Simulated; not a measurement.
# O2Sb4Ba4Ag4, a composed functional: a self-consistent calculation at fixed positions

Program: an electronic-structure code (development build), plane waves with its own PAW datasets. The cell is a known structure type with other elements put in, at an estimated volume, with no exact symmetry. It was generated, and needn't be a real material.

## Input

Lengths are in Å, energies in eV and positions fractional. Keys for the starting density, mixing and convergence are left out.

```yaml
crystal:
  lattice:
    - [5.02024323, 0.11465597, 0.14590326]
    - [-2.41082601, 4.04573448, -0.10443754]
    - [0.62078659, -0.15468895, 20.08508486]
  atoms:
    - { symbol: O, position: [0.371016, 0.684374, 0.746386] }
    - { symbol: O, position: [0.652765, 0.327977, 0.242699] }
    - { symbol: Sb, position: [0.310535, 0.674934, 0.385908] }
    - { symbol: Sb, position: [0.693951, 0.353254, 0.878664] }
    - { symbol: Sb, position: [0.315135, 0.62907, 0.109343] }
    - { symbol: Sb, position: [0.642072, 0.348124, 0.612191] }
    - { symbol: Ba, position: [0.993958, 0.939029, 0.240098] }
    - { symbol: Ba, position: [0.971456, 0.93344, 0.76064] }
    - { symbol: Ba, position: [0.956316, 0.000731, 0.003884] }
    - { symbol: Ba, position: [0.990662, 0.926043, 0.5145] }
    - { symbol: Ag, position: [0.360972, 0.692815, 0.641757] }
    - { symbol: Ag, position: [0.660637, 0.345287, 0.147896] }
    - { symbol: Ag, position: [0.375872, 0.734347, 0.846573] }
    - { symbol: Ag, position: [0.612479, 0.281393, 0.35488] }
kpoints:
  mp_grid: { grid: [4, 5, 1], shift: [0.0, 0.5, 0.5] }
magnetization:
  spin_polarized: false
scf:
  occupations: { method: gaussian, width: 0.0489 }
  lower_state_search: "off"
hamiltonian:
  pseudopotentials: { kind: paw }
  xc: { exchange: pbe, correlation: vwn5 }
basis:
  ecutwfc: 420
```

## Result

- Free energy: -81963.1884 eV per cell, -5854.5135 eV per atom (its zero depends on the PAW datasets)
- Energy extrapolated to zero smearing: -81963.1792 eV per cell
- Valence electrons: 188
- k-points at the start of the run: 11
- Spin: not polarised

Electrons near each atom are the smooth valence density's integral over a sphere (radii in Å: O 0.95, Sb 1.40, Ba 1.40, Ag 1.40). The spheres may overlap, only waves up to 11 Å⁻¹ are summed, and the values aren't ionic charges.

| Atom | Electrons |
|---|---|
| O 1 | 5.65 |
| O 2 | 5.68 |
| Sb 3 | 13.14 |
| Sb 4 | 13.20 |
| Sb 5 | 13.19 |
| Sb 6 | 13.24 |
| Ba 7 | 7.39 |
| Ba 8 | 7.40 |
| Ba 9 | 7.36 |
| Ba 10 | 7.39 |
| Ag 11 | 18.16 |
| Ag 12 | 18.34 |
| Ag 13 | 18.25 |
| Ag 14 | 18.07 |

Long-wave Fourier components of the smooth valence density, as its integral over the cell times exp(-iG·r), in electrons:

| h k l | d, Å | Re | Im |
|---|---|---|---|
| 0 0 1 | 20.056 | -0.22 | 1.49 |
| 0 0 2 | 10.028 | -24.1 | -3.05 |
| 0 0 3 | 6.685 | -5.63 | -0.67 |
| 0 0 4 | 5.014 | -65.7 | -8.71 |
| 1 0 0 | 4.368 | -45.3 | 2.57 |
| 1 0 1 | 4.307 | 22.1 | 2.48 |
| 1 0 -1 | 4.230 | -12.1 | 8.17 |
| 1 -1 0 | 4.186 | -35.3 | -7.33 |
| 1 -1 1 | 4.148 | -24.8 | 3.68 |
| 0 1 0 | 4.099 | -28.8 | 8.66 |
| 1 0 2 | 4.070 | 14.4 | -2.80 |
| 1 -1 -1 | 4.050 | 26.9 | 4.91 |
| 0 1 -1 | 4.030 | 29.4 | -5.59 |
| 0 0 5 | 4.011 | 12.1 | -0.94 |

This state isn't known to be the ground state.
